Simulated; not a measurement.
# Br2Ba2Fe2, HSE06: a self-consistent calculation at fixed positions

Program: an electronic-structure code (development build), plane waves with its own PAW datasets. The cell is a known structure type with other elements put in, at an estimated volume. It was generated, and needn't be a real material.

## Input

Lengths are in Å, energies in eV and positions fractional. Keys for the starting density, mixing and convergence are left out.

```yaml
crystal:
  lattice:
    - [4.617547, 0.0, 0.0]
    - [0.0, 4.617547, 0.0]
    - [0.0, 0.0, 7.529496]
  atoms:
    - { symbol: Br, position: [0.25, 0.25, 0.6556] }
    - { symbol: Br, position: [0.75, 0.75, 0.3444] }
    - { symbol: Ba, position: [0.25, 0.25, 0.196] }
    - { symbol: Ba, position: [0.75, 0.75, 0.804] }
    - { symbol: Fe, position: [0.75, 0.25, 0.0], spin: 4.0 }
    - { symbol: Fe, position: [0.25, 0.75, 0.0], spin: 4.0 }
kpoints:
  mp_grid: { grid: [4, 4, 3], shift: [0, 0, 0] }
magnetization:
  spin_polarized: true
scf:
  occupations: { method: fermi_dirac }
hamiltonian:
  pseudopotentials: { kind: paw }
  xc: hse06
basis:
  ecutwfc: 420
```

## Result

- Free energy: -26436.1520 eV per cell, -4406.0253 eV per atom (its zero depends on the PAW datasets)
- Energy extrapolated to zero smearing: -26436.1386 eV per cell
- Valence electrons: 66
- k-points at the start of the run: 12
- Spin: collinear
- Total spin moment of the cell: about 6.0 μB

Electrons near each atom are the smooth valence density's integral over a sphere (radii in Å: Br 1.40, Ba 1.40, Fe 1.40). The spheres may overlap, only waves up to 11 Å⁻¹ are summed, and the values aren't ionic charges. The spin moments are the program's own, from other spheres that don't overlap.

| Atom | Electrons | Spin moment, μB |
|---|---|---|
| Br 1 | 6.08 | 0.02 |
| Br 2 | 6.08 | 0.02 |
| Ba 3 | 7.55 | 0.01 |
| Ba 4 | 7.55 | 0.01 |
| Fe 5 | 15.43 | 3.08 |
| Fe 6 | 15.49 | 2.86 |

Long-wave Fourier components of the smooth valence density, as its integral over the cell times exp(-iG·r), in electrons:

| h k l | d, Å | Re | Im |
|---|---|---|---|
| 0 0 1 | 7.529 | 28.7 | 0.00 |
| 0 1 0 | 4.617 | 0.00 | 0.06 |
| 1 0 0 | 4.617 | 0.00 | -0.06 |
| 0 1 1 | 3.936 | -2.55 | 0.05 |
| 0 1 -1 | 3.936 | 2.55 | 0.05 |
| 1 0 1 | 3.936 | -2.55 | -0.05 |
| 1 0 -1 | 3.936 | 2.55 | -0.05 |
| 0 0 2 | 3.765 | 15.2 | 0.00 |
| 1 1 0 | 3.265 | 9.41 | 0.00 |
| 1 -1 0 | 3.265 | -9.41 | 0.00 |
| 1 1 1 | 2.996 | 23.8 | 0.00 |
| 1 1 -1 | 2.996 | 23.8 | 0.00 |
| 1 -1 1 | 2.996 | -23.8 | 0.00 |
| 1 -1 -1 | 2.996 | -23.8 | 0.00 |

This state isn't known to be the ground state.
